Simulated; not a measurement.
# In2N2Ho6, revPBE: a self-consistent calculation at fixed positions

Program: an electronic-structure code (development build), plane waves with its own PAW datasets. The cell is disordered. It was generated, and needn't be a real material.

## Input

Lengths are in Å, energies in eV and positions fractional. Keys for the starting density, mixing and convergence are left out.

```yaml
crystal:
  lattice:
    - [6.625767, -0.484456, -0.275233]
    - [0.963109, 5.71937, -0.311774]
    - [0.304603, -0.425234, 5.843059]
  atoms:
    - { symbol: In, position: [0.056579, 0.208323, 0.041157] }
    - { symbol: In, position: [0.193409, 0.72674, 0.264874] }
    - { symbol: "N", position: [0.143005, 0.04241, 0.624889] }
    - { symbol: "N", position: [0.451094, 0.825982, 0.078331] }
    - { symbol: Ho, position: [0.337965, 0.283152, 0.402651] }
    - { symbol: Ho, position: [0.048741, 0.703788, 0.803548] }
    - { symbol: Ho, position: [0.79827, 0.089756, 0.440771] }
    - { symbol: Ho, position: [0.584469, 0.641148, 0.700468] }
    - { symbol: Ho, position: [0.554356, 0.170156, 0.914227] }
    - { symbol: Ho, position: [0.754962, 0.585081, 0.191382] }
kpoints:
  mp_grid: { grid: [3, 3, 3], shift: [0.0, 0.0, 0.5] }
magnetization:
  spin_polarized: false
scf:
  occupations: { method: fermi_dirac, width: 0.0397 }
  lower_state_search: "off"
hamiltonian:
  pseudopotentials: { kind: paw }
  xc: revpbe
basis:
  ecutwfc: 420
```

## Result

- Free energy: -79926.5125 eV per cell, -7992.6512 eV per atom (its zero depends on the PAW datasets)
- Energy extrapolated to zero smearing: -79926.0395 eV per cell
- Valence electrons: 162
- k-points at the start of the run: 14
- Spin: not polarised

Electrons near each atom are the smooth valence density's integral over a sphere (radii in Å: In 1.40, N 1.02, Ho 1.40). The spheres may overlap, only waves up to 11 Å⁻¹ are summed, and the values aren't ionic charges.

| Atom | Electrons |
|---|---|
| In 1 | 11.60 |
| In 2 | 11.65 |
| N 3 | 4.57 |
| N 4 | 4.66 |
| Ho 5 | 19.12 |
| Ho 6 | 19.04 |
| Ho 7 | 19.06 |
| Ho 8 | 19.13 |
| Ho 9 | 19.09 |
| Ho 10 | 19.18 |

Long-wave Fourier components of the smooth valence density, as the integral over the cell of the density times exp(-iG·r), in electrons:

| h k l | d, Å | Re | Im |
|---|---|---|---|
| 1 0 0 | 6.616 | -6.51 | 11.2 |
| 0 0 1 | 5.824 | 1.14 | -2.90 |
| 0 1 0 | 5.741 | -4.29 | 0.38 |
| 1 1 0 | 4.564 | 0.58 | 11.8 |
| 1 0 1 | 4.432 | 0.77 | -3.89 |
| 0 1 -1 | 4.354 | 9.19 | 4.86 |
| 1 0 -1 | 4.314 | 3.29 | 8.16 |
| 1 -1 0 | 4.139 | 9.57 | -16.4 |
| 0 1 1 | 3.866 | -19.3 | 9.85 |
| 1 1 -1 | 3.731 | -3.39 | -14.7 |
| 1 -1 1 | 3.550 | -16.3 | -20.6 |
| 1 1 1 | 3.468 | -17.7 | -4.50 |
| 2 0 0 | 3.308 | -0.47 | -20.2 |
| 1 -1 -1 | 3.222 | -24.8 | -13.4 |

This state isn't known to be the ground state. Spin polarisation was switched off, and a magnetic state may lie much lower.
